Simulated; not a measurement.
# TlSbS2, a composed functional: a self-consistent calculation at fixed positions

Program: an electronic-structure code (development build), plane waves with its own PAW datasets. The cell is a known structure type with other elements put in, then strained and with its atoms displaced. It was generated, and needn't be a real material.

## Input

Lengths are in Å, energies in eV and positions fractional. Keys for the starting density, mixing and convergence are left out.

```yaml
crystal:
  lattice:
    - [2.005979, 3.543843, -0.002334]
    - [-1.987658, 3.533265, 0.015171]
    - [-0.037204, -2.345871, 7.273934]
  atoms:
    - { symbol: Tl, position: [0.481333, 0.519299, 0.498269] }
    - { symbol: Sb, position: [0.00542, 0.983167, 0.01204] }
    - { symbol: S, position: [0.280813, 0.244984, 0.776346] }
    - { symbol: S, position: [0.728368, 0.773947, 0.223585] }
kpoints:
  mp_grid: { grid: [5, 5, 3], shift: [0.0, 0.0, 0.5] }
magnetization:
  spin_polarized: false
scf:
  occupations: { method: gaussian, width: 0.0151 }
  lower_state_search: "off"
hamiltonian:
  pseudopotentials: { kind: paw }
  xc: { exchange: r2scan, correlation: pbesol }
basis:
  ecutwfc: 500
```

## Result

- Free energy: -19799.7905 eV per cell, -4949.9476 eV per atom (its zero depends on the PAW datasets)
- Energy extrapolated to zero smearing: -19799.7905 eV per cell
- Valence electrons: 40
- k-points at the start of the run: 38
- Spin: not polarised

Electrons near each atom are the smooth valence density's integral over a sphere (radii in Å: Tl 1.40, Sb 1.40, S 1.32). The spheres may overlap, only waves up to 11 Å⁻¹ are summed, and the values aren't ionic charges.

| Atom | Electrons |
|---|---|
| Tl 1 | 11.19 |
| Sb 2 | 12.75 |
| S 3 | 5.23 |
| S 4 | 5.29 |

Long-wave Fourier components of the smooth valence density, as its integral over the cell times exp(-iG·r), in electrons:

| h k l | d, Å | Re | Im |
|---|---|---|---|
| 0 0 1 | 7.278 | 3.59 | -1.09 |
| 0 0 2 | 3.639 | 11.6 | -1.32 |
| 1 1 -1 | 3.491 | 1.07 | 1.57 |
| 1 0 0 | 3.439 | 0.77 | -1.21 |
| 0 1 0 | 3.432 | 2.37 | 1.91 |
| 1 1 0 | 3.370 | 11.0 | 1.20 |
| 1 0 -1 | 3.326 | 10.9 | 1.38 |
| 0 1 -1 | 3.298 | 10.9 | 1.03 |
| 1 1 -2 | 2.964 | 20.3 | 1.24 |
| 0 1 1 | 2.941 | 20.5 | -0.81 |
| 1 0 1 | 2.930 | 20.1 | -0.21 |
| 1 1 1 | 2.754 | 0.79 | 0.02 |
| 1 0 -2 | 2.732 | 1.09 | 0.38 |
| 0 1 -2 | 2.704 | -0.09 | 3.04 |

This state isn't known to be the ground state.
